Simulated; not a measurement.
# Tm2Mn2Au2, LDA: a self-consistent calculation at fixed positions

Program: an electronic-structure code (development build), plane waves with its own PAW datasets. The cell is a known structure type with other elements put in, at an estimated volume. It was generated, and needn't be a real material.

## Input

Lengths are in Å, energies in eV and positions fractional. Keys for the starting density, mixing and convergence are left out.

```yaml
crystal:
  lattice:
    - [2.171489, 3.761128, 0.0]
    - [-2.171489, 3.761128, 0.0]
    - [0.0, 0.0, 6.901062]
  atoms:
    - { symbol: Tm, position: [0.0, 0.0, 0.0012], spin: 2, spin_axis: [0.0, 0.0, 1.0] }
    - { symbol: Tm, position: [0.0, 0.0, 0.5012], spin: -2, spin_axis: [0.0, 0.0, 1.0] }
    - { symbol: Mn, position: [0.3333, 0.3334, 0.298], spin: 4.5, spin_axis: [0.0, 0.0, 1.0] }
    - { symbol: Mn, position: [0.6666, 0.6667, 0.798], spin: -4.5, spin_axis: [0.0, 0.0, 1.0] }
    - { symbol: Au, position: [0.3333, 0.3334, 0.7] }
    - { symbol: Au, position: [0.6666, 0.6667, 0.2] }
kpoints:
  mp_grid: { grid: [5, 5, 3], shift: [0.0, 0.0, 0.5] }
magnetization:
  noncollinear: true
  spin_orbit: false
scf:
  occupations: { method: gaussian, width: 0.0128 }
hamiltonian:
  pseudopotentials: { kind: paw }
  xc: lda
basis:
  ecutwfc: 420
```

## Result

- Free energy: -58777.0481 eV per cell, -9796.1747 eV per atom (its zero depends on the PAW datasets)
- Energy extrapolated to zero smearing: -58777.0465 eV per cell
- Valence electrons: 114
- k-points at the start of the run: 24
- Spin: spinor wavefunctions
- Total spin moment of the cell: about (0.0, 0.0, 0.0) μB

Electrons near each atom are the smooth valence density's integral over a sphere (radii in Å: Tm 1.40, Mn 1.40, Au 1.40). The spheres may overlap, only waves up to 11 Å⁻¹ are summed, and the values aren't ionic charges. The spin moments are the program's own, under a smooth weight round each atom that overlaps its neighbours', so an atom can show some of a neighbour's spin and they needn't add up to the total.

| Atom | Electrons | Spin moment (x, y, z), μB |
|---|---|---|
| Tm 1 | 21.03 | 0.00, 0.00, 1.19 |
| Tm 2 | 21.03 | 0.00, 0.00, -1.19 |
| Mn 3 | 14.42 | 0.00, 0.00, 3.18 |
| Mn 4 | 14.42 | 0.00, 0.00, -3.18 |
| Au 5 | 18.07 | 0.00, 0.00, -0.07 |
| Au 6 | 18.07 | 0.00, 0.00, 0.07 |

Long-wave Fourier components of the smooth valence density, as its integral over the cell times exp(-iG·r), in electrons:

| h k l | d, Å | Re | Im |
|---|---|---|---|
| 0 1 0 | 3.761 | 9.84 | 0.01 |
| 1 0 0 | 3.761 | 9.84 | -0.01 |
| 1 1 0 | 3.761 | 9.85 | 0.00 |
| 0 0 2 | 3.450 | -5.68 | -3.19 |
| 0 1 1 | 3.303 | 2.69 | 12.4 |
| 0 1 -1 | 3.303 | -2.69 | 12.4 |
| 1 0 1 | 3.303 | 2.69 | 12.4 |
| 1 0 -1 | 3.303 | -2.69 | 12.4 |
| 1 1 1 | 3.303 | -2.69 | -12.4 |
| 1 1 -1 | 3.303 | 2.69 | -12.4 |
| 0 1 2 | 2.543 | 43.9 | 0.09 |
| 0 1 -2 | 2.543 | 43.9 | -0.10 |
| 1 0 2 | 2.543 | 43.9 | 0.10 |
| 1 0 -2 | 2.543 | 43.9 | -0.09 |

This state isn't known to be the ground state. An open f shell has many self-consistent states, and a run often ends in a higher one.
